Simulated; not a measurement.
# Zn2SrSb2, ωPBEh: a self-consistent calculation at fixed positions

Program: an electronic-structure code (development build), plane waves with its own PAW datasets. The cell is strained, with displaced atoms. It was generated, and needn't be a real material.

## Input

Lengths are in Å, energies in eV and positions fractional. Keys for the starting density, mixing and convergence are left out.

```yaml
crystal:
  lattice:
    - [2.196203, 3.786122, -0.008438]
    - [-2.174189, 3.773412, -0.006241]
    - [-0.003766, -0.014532, 7.434711]
  atoms:
    - { symbol: Zn, position: [0.285031, 0.380748, 0.65001] }
    - { symbol: Zn, position: [0.641945, 0.742859, 0.370459] }
    - { symbol: Sr, position: [0.035436, 0.928585, 0.993899] }
    - { symbol: Sb, position: [0.323847, 0.408723, 0.2868] }
    - { symbol: Sb, position: [0.659585, 0.732883, 0.737621] }
kpoints:
  mp_grid: { grid: [3, 3, 2], shift: [0, 0, 0] }
magnetization:
  spin_polarized: false
scf:
  occupations: { method: fermi_dirac }
hamiltonian:
  pseudopotentials: { kind: paw }
  xc: wpbeh
basis:
  ecutwfc: 420
```

## Result

The hybrid ran on the mesh above. Its free energy and density were then corrected to a 5×5×3 mesh, by adding the change that a PBE run showed between the two meshes.

- Free energy: -23156.8732 eV per cell, -4631.3746 eV per atom (its zero depends on the PAW datasets)
- Valence electrons: 64
- k-points at the start of the run: 10
- Spin: not polarised

Electrons near each atom are the smooth valence density's integral over a sphere (radii in Å: Zn 1.40, Sr 1.40, Sb 1.40). The spheres may overlap, only waves up to 11 Å⁻¹ are summed, and the values aren't ionic charges.

| Atom | Electrons |
|---|---|
| Zn 1 | 11.38 |
| Zn 2 | 11.35 |
| Sr 3 | 8.13 |
| Sb 4 | 13.42 |
| Sb 5 | 13.45 |

Long-wave Fourier components of the smooth valence density, as its integral over the cell times exp(-iG·r), in electrons:

| h k l | d, Å | Re | Im |
|---|---|---|---|
| 0 0 1 | 7.435 | -9.91 | 1.54 |
| 1 0 0 | 3.793 | -12.8 | -3.70 |
| 1 1 0 | 3.780 | -15.5 | 7.13 |
| 0 1 0 | 3.774 | -12.1 | 10.4 |
| 0 0 2 | 3.717 | -17.4 | 3.97 |
| 1 0 -1 | 3.383 | 16.1 | -1.15 |
| 1 0 1 | 3.375 | 6.88 | 2.27 |
| 1 1 -1 | 3.375 | 8.17 | 4.14 |
| 0 1 -1 | 3.367 | 14.3 | -1.93 |
| 1 1 1 | 3.364 | 18.1 | -6.18 |
| 0 1 1 | 3.364 | 7.23 | 2.36 |
| 1 0 -2 | 2.659 | 21.3 | 4.86 |
| 1 1 -2 | 2.655 | 5.04 | -1.87 |
| 1 0 2 | 2.651 | 2.90 | -3.05 |

This state isn't known to be the ground state.
